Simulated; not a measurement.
# Ba3V2O9, PBE: a self-consistent calculation at fixed positions

Program: an electronic-structure code (development build), plane waves with its own PAW datasets. The cell is a crystal's, with a point defect. It was generated, and needn't be a real material.

## Input

Lengths are in Å, energies in eV and positions fractional. Keys for the starting density, mixing and convergence are left out.

```yaml
crystal:
  lattice:
    - [5.831544, 0.059338, 0.164905]
    - [-2.864384, 5.166408, -0.058379]
    - [-2.695472, 1.736605, 7.546453]
  atoms:
    - { symbol: Ba, position: [0.020352, 0.001221, 0.011405] }
    - { symbol: Ba, position: [0.799869, 0.203978, 0.394359] }
    - { symbol: Ba, position: [0.204312, 0.806374, 0.606458] }
    - { symbol: V, position: [0.404554, 0.607432, 0.225123] }
    - { symbol: V, position: [0.580263, 0.407552, 0.788242] }
    - { symbol: O, position: [0.745719, 0.709678, 0.303473] }
    - { symbol: O, position: [0.275489, 0.724108, 0.320746] }
    - { symbol: O, position: [0.252654, 0.225398, 0.309976] }
    - { symbol: O, position: [0.745151, 0.761841, 0.708158] }
    - { symbol: O, position: [0.723666, 0.263112, 0.694402] }
    - { symbol: O, position: [0.238752, 0.290336, 0.67719] }
    - { symbol: O, position: [0.33031, 0.677693, 0.991076] }
    - { symbol: O, position: [0.66878, 0.314548, 0.020368] }
    - { symbol: O, position: [0.496917, 0.549744, 0.984134] }
kpoints:
  mp_grid: { grid: [4, 4, 3], shift: [0.5, 0.0, 0.5] }
magnetization:
  spin_polarized: false
scf:
  occupations: { method: fermi_dirac }
  lower_state_search: "off"
hamiltonian:
  pseudopotentials: { kind: paw }
  xc: pbe
basis:
  ecutwfc: 420
```

## Result

- Free energy: -28792.1300 eV per cell, -2056.5807 eV per atom (its zero depends on the PAW datasets)
- Energy extrapolated to zero smearing: -28792.1298 eV per cell
- Valence electrons: 110
- k-points at the start of the run: 24
- Spin: not polarised

Electrons near each atom are the smooth valence density's integral over a sphere (radii in Å: Ba 1.40, V 1.40, O 0.95). The spheres may overlap, only waves up to 11 Å⁻¹ are summed, and the values aren't ionic charges.

| Atom | Electrons |
|---|---|
| Ba 1 | 7.31 |
| Ba 2 | 7.33 |
| Ba 3 | 7.33 |
| V 4 | 14.02 |
| V 5 | 13.63 |
| O 6 | 5.64 |
| O 7 | 5.70 |
| O 8 | 5.57 |
| O 9 | 5.61 |
| O 10 | 5.58 |
| O 11 | 5.61 |
| O 12 | 5.71 |
| O 13 | 5.61 |
| O 14 | 5.60 |

Long-wave Fourier components of the smooth valence density, as its integral over the cell times exp(-iG·r), in electrons:

| h k l | d, Å | Re | Im |
|---|---|---|---|
| 0 0 1 | 7.612 | 4.53 | -0.35 |
| 0 1 0 | 5.057 | -19.2 | 1.90 |
| 1 0 0 | 5.056 | -20.4 | -1.67 |
| 1 -1 -1 | 4.876 | -9.95 | -1.51 |
| 0 1 1 | 4.744 | 4.50 | 0.97 |
| 1 -1 0 | 4.685 | 13.6 | 2.11 |
| 1 0 -1 | 4.586 | 2.79 | 2.02 |
| 1 0 1 | 3.916 | -22.6 | 0.49 |
| 0 1 -1 | 3.827 | -21.2 | 2.60 |
| 0 0 2 | 3.806 | -17.9 | 1.65 |
| 1 -1 -2 | 3.699 | -12.8 | -1.44 |
| 1 -1 1 | 3.459 | 24.0 | 1.63 |
| 0 1 2 | 3.444 | 13.6 | -3.10 |
| 1 0 -2 | 3.324 | 14.2 | 1.00 |

This state isn't known to be the ground state.
